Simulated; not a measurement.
# C4O4, ωPBEh: a self-consistent calculation at fixed positions

Program: an electronic-structure code (development build), plane waves with its own PAW datasets. The cell is strained, with displaced atoms. It was generated, and needn't be a real material.

## Input

Lengths are in Å, energies in eV and positions fractional. Keys for the starting density, mixing and convergence are left out.

```yaml
crystal:
  lattice:
    - [5.57753668, -0.01435106, -0.01340562]
    - [-0.01435106, 5.55175155, 0.01911007]
    - [-0.01340562, 0.01911007, 5.41541136]
  atoms:
    - { symbol: C, position: [0.96962935, 0.93961575, 0.96135181] }
    - { symbol: C, position: [0.55163437, 0.04847759, 0.45682588] }
    - { symbol: C, position: [0.46769917, 0.55507855, 0.05240694] }
    - { symbol: C, position: [0.03104525, 0.45860268, 0.54946281] }
    - { symbol: O, position: [0.07212415, 0.06742302, 0.05285531] }
    - { symbol: O, position: [0.43157569, 0.94492297, 0.56462512] }
    - { symbol: O, position: [0.56382603, 0.41672057, 0.93778918] }
    - { symbol: O, position: [0.9296444, 0.5564483, 0.43670708] }
kpoints:
  mp_grid: { grid: [2, 2, 3], shift: [0, 0, 0] }
magnetization:
  spin_polarized: false
scf:
  occupations: { method: fermi_dirac }
hamiltonian:
  pseudopotentials: { kind: paw }
  xc: wpbeh
basis:
  ecutwfc: 420
```

## Result

The hybrid ran on the mesh above. Its free energy and density were then corrected to a 3×3×4 mesh, by adding the change that a PBE run showed between the two meshes.

- Free energy: -3264.7564 eV per cell, -408.0946 eV per atom (its zero depends on the PAW datasets)
- Valence electrons: 40
- k-points at the start of the run: 8
- Spin: not polarised

Electrons near each atom are the smooth valence density's integral over a sphere (radii in Å: C 1.06, O 0.95). The spheres may overlap, only waves up to 11 Å⁻¹ are summed, and the values aren't ionic charges.

| Atom | Electrons |
|---|---|
| C 1 | 5.31 |
| C 2 | 5.19 |
| C 3 | 4.73 |
| C 4 | 5.60 |
| O 5 | 6.22 |
| O 6 | 6.17 |
| O 7 | 6.02 |
| O 8 | 6.32 |

Long-wave Fourier components of the smooth valence density, as its integral over the cell times exp(-iG·r), in electrons:

| h k l | d, Å | Re | Im |
|---|---|---|---|
| 1 0 0 | 5.577 | 0.02 | 0.19 |
| 0 1 0 | 5.552 | 0.18 | -0.74 |
| 0 0 1 | 5.415 | 0.16 | 0.23 |
| 1 -1 0 | 3.945 | -0.69 | -5.73 |
| 1 1 0 | 3.925 | -0.40 | -4.43 |
| 1 0 -1 | 3.895 | -0.31 | 2.84 |
| 0 1 1 | 3.890 | 0.74 | -3.43 |
| 1 0 1 | 3.876 | 0.37 | -4.11 |
| 0 1 -1 | 3.863 | 0.04 | -4.23 |
| 1 -1 -1 | 3.201 | 21.7 | 0.43 |
| 1 1 1 | 3.180 | 21.6 | 0.80 |
| 1 -1 1 | 3.176 | 22.4 | -1.44 |
| 1 1 -1 | 3.176 | 22.1 | -0.33 |
| 2 0 0 | 2.789 | 17.8 | -0.34 |

This state isn't known to be the ground state.
